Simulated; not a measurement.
# ReO6YSr2, a composed functional: a self-consistent calculation at fixed positions

Program: an electronic-structure code (development build), plane waves with its own PAW datasets. The cell is disordered. It was generated, and needn't be a real material.

## Input

Lengths are in Å, energies in eV and positions fractional. Keys for the starting density, mixing and convergence are left out.

```yaml
crystal:
  lattice:
    - [5.112892, 0.022226, 1.267784]
    - [-0.953652, 5.598152, 1.42623]
    - [0.892129, -0.157341, 5.539422]
  atoms:
    - { symbol: Re, position: [0.479145, 0.432023, 0.865673] }
    - { symbol: O, position: [0.622043, 0.076969, 0.871712] }
    - { symbol: O, position: [0.631837, 0.678325, 0.118617] }
    - { symbol: O, position: [0.454153, 0.833627, 0.776751] }
    - { symbol: O, position: [0.772705, 0.790038, 0.777536] }
    - { symbol: O, position: [0.966034, 0.258223, 0.331603] }
    - { symbol: O, position: [0.237098, 0.666851, 0.096195] }
    - { symbol: "Y", position: [0.026452, 0.010834, 0.005746] }
    - { symbol: Sr, position: [0.401023, 0.084026, 0.368732] }
    - { symbol: Sr, position: [0.10441, 0.520931, 0.584468] }
kpoints:
  mp_grid: { grid: [4, 3, 4], shift: [0.5, 0.5, 0.5] }
magnetization:
  spin_polarized: false
scf:
  occupations: { method: cold, width: 0.0969 }
  lower_state_search: "off"
hamiltonian:
  pseudopotentials: { kind: paw }
  xc: { exchange: { b88: 0.18, rpbe: 0.82 }, correlation: lda }
basis:
  ecutwfc: 420
```

## Result

- Free energy: -25512.1523 eV per cell, -2551.2152 eV per atom (its zero depends on the PAW datasets)
- Energy extrapolated to zero smearing: -25512.1523 eV per cell
- Valence electrons: 82
- k-points at the start of the run: 24
- Spin: not polarised

Electrons near each atom are the smooth valence density's integral over a sphere (radii in Å: Re 1.40, O 0.95, Y 1.40, Sr 1.40). The spheres may overlap, only waves up to 11 Å⁻¹ are summed, and the values aren't ionic charges.

| Atom | Electrons |
|---|---|
| Re 1 | 13.38 |
| O 2 | 5.55 |
| O 3 | 5.49 |
| O 4 | 5.54 |
| O 5 | 5.53 |
| O 6 | 5.52 |
| O 7 | 5.56 |
| Y 8 | 8.85 |
| Sr 9 | 8.14 |
| Sr 10 | 8.22 |

Long-wave Fourier components of the smooth valence density, as its integral over the cell times exp(-iG·r), in electrons:

| h k l | d, Å | Re | Im |
|---|---|---|---|
| 0 1 0 | 5.650 | -0.45 | 2.94 |
| 0 0 1 | 5.006 | 16.1 | 9.88 |
| 1 0 0 | 4.761 | -9.98 | -3.80 |
| 1 0 1 | 4.524 | -14.3 | -6.23 |
| 0 1 1 | 4.309 | -3.20 | 3.02 |
| 1 -1 0 | 4.031 | 4.40 | 7.79 |
| 1 1 1 | 3.611 | 5.39 | 2.74 |
| 1 -1 1 | 3.457 | 13.6 | 4.50 |
| 0 1 -1 | 3.359 | 7.14 | 9.86 |
| 1 1 0 | 3.346 | 0.34 | 2.15 |
| 1 0 -1 | 2.897 | -3.26 | 12.7 |
| 1 -1 -1 | 2.896 | 13.1 | -3.19 |
| 0 2 0 | 2.825 | 3.85 | -4.19 |
| 0 2 1 | 2.769 | -11.3 | 6.55 |

This state isn't known to be the ground state.
